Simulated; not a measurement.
# Cd4Si4Eu2, PBE: a self-consistent calculation at fixed positions

Program: an electronic-structure code (development build), plane waves with its own PAW datasets. The cell is a known structure type with other elements put in, at an estimated volume. It was generated, and needn't be a real material.

## Input

Lengths are in Å, energies in eV and positions fractional. Keys for the starting density, mixing and convergence are left out.

```yaml
crystal:
  lattice:
    - [0.0, 4.40733576, 0.0]
    - [8.81467152, 0.0, 0.0]
    - [2.20366788, 2.20366788, -5.36469554]
  atoms:
    - { symbol: Cd, position: [0.75, 0.125, 0.5] }
    - { symbol: Cd, position: [0.75, 0.625, 0.5] }
    - { symbol: Cd, position: [0.25, 0.375, 0.5] }
    - { symbol: Cd, position: [0.25, 0.875, 0.5] }
    - { symbol: Si, position: [0.378, 0.189, 0.244] }
    - { symbol: Si, position: [0.378, 0.689, 0.244] }
    - { symbol: Si, position: [0.622, 0.311, 0.756] }
    - { symbol: Si, position: [0.622, 0.811, 0.756] }
    - { symbol: Eu, position: [0.0, 0.0, 0.0] }
    - { symbol: Eu, position: [0.0, 0.5, 0.0] }
kpoints:
  mp_grid: { grid: [5, 3, 4], shift: [0.0, 0.0, 0.5] }
magnetization:
  spin_polarized: true
scf:
  occupations: { method: fermi_dirac }
hamiltonian:
  pseudopotentials: { kind: paw }
  xc: pbe
basis:
  ecutwfc: 420
```

## Result

- Free energy: -53095.3800 eV per cell, -5309.5380 eV per atom (its zero depends on the PAW datasets)
- Energy extrapolated to zero smearing: -53095.3001 eV per cell
- Valence electrons: 130
- k-points at the start of the run: 30
- Spin: collinear
- Total spin moment of the cell: about 13.9 μB

Electrons near each atom are the smooth valence density's integral over a sphere (radii in Å: Cd 1.40, Si 1.40, Eu 1.40). The spheres may overlap, only waves up to 11 Å⁻¹ are summed, and the values aren't ionic charges. The spin moments are the program's own, from other spheres that don't overlap.

| Atom | Electrons | Spin moment, μB |
|---|---|---|
| Cd 1 | 19.01 | 0.00 |
| Cd 2 | 19.01 | 0.00 |
| Cd 3 | 19.01 | 0.00 |
| Cd 4 | 19.01 | 0.00 |
| Si 5 | 3.37 | -0.02 |
| Si 6 | 3.37 | -0.02 |
| Si 7 | 3.37 | -0.02 |
| Si 8 | 3.37 | -0.02 |
| Eu 9 | 14.78 | 6.81 |
| Eu 10 | 14.78 | 6.81 |

Long-wave Fourier components of the smooth valence density, as its integral over the cell times exp(-iG·r), in electrons:

| h k l | d, Å | Re | Im |
|---|---|---|---|
| 0 0 1 | 5.365 | -41.5 | 0.00 |
| 0 2 0 | 4.077 | 18.3 | 0.00 |
| 0 2 1 | 4.077 | 18.3 | 0.00 |
| 1 0 0 | 4.077 | 18.3 | 0.00 |
| 1 0 1 | 4.077 | 18.3 | 0.00 |
| 1 2 1 | 3.116 | -30.5 | 0.00 |
| 1 -2 0 | 3.116 | -30.5 | 0.00 |
| 0 2 2 | 2.777 | 20.4 | 0.00 |
| 0 2 -1 | 2.777 | 20.4 | 0.00 |
| 1 0 2 | 2.777 | 20.4 | 0.00 |
| 1 0 -1 | 2.777 | 20.4 | 0.00 |
| 1 2 0 | 2.695 | 67.3 | 0.00 |
| 1 2 2 | 2.695 | 67.3 | 0.00 |
| 1 -2 1 | 2.695 | 67.3 | 0.00 |

This state isn't known to be the ground state.
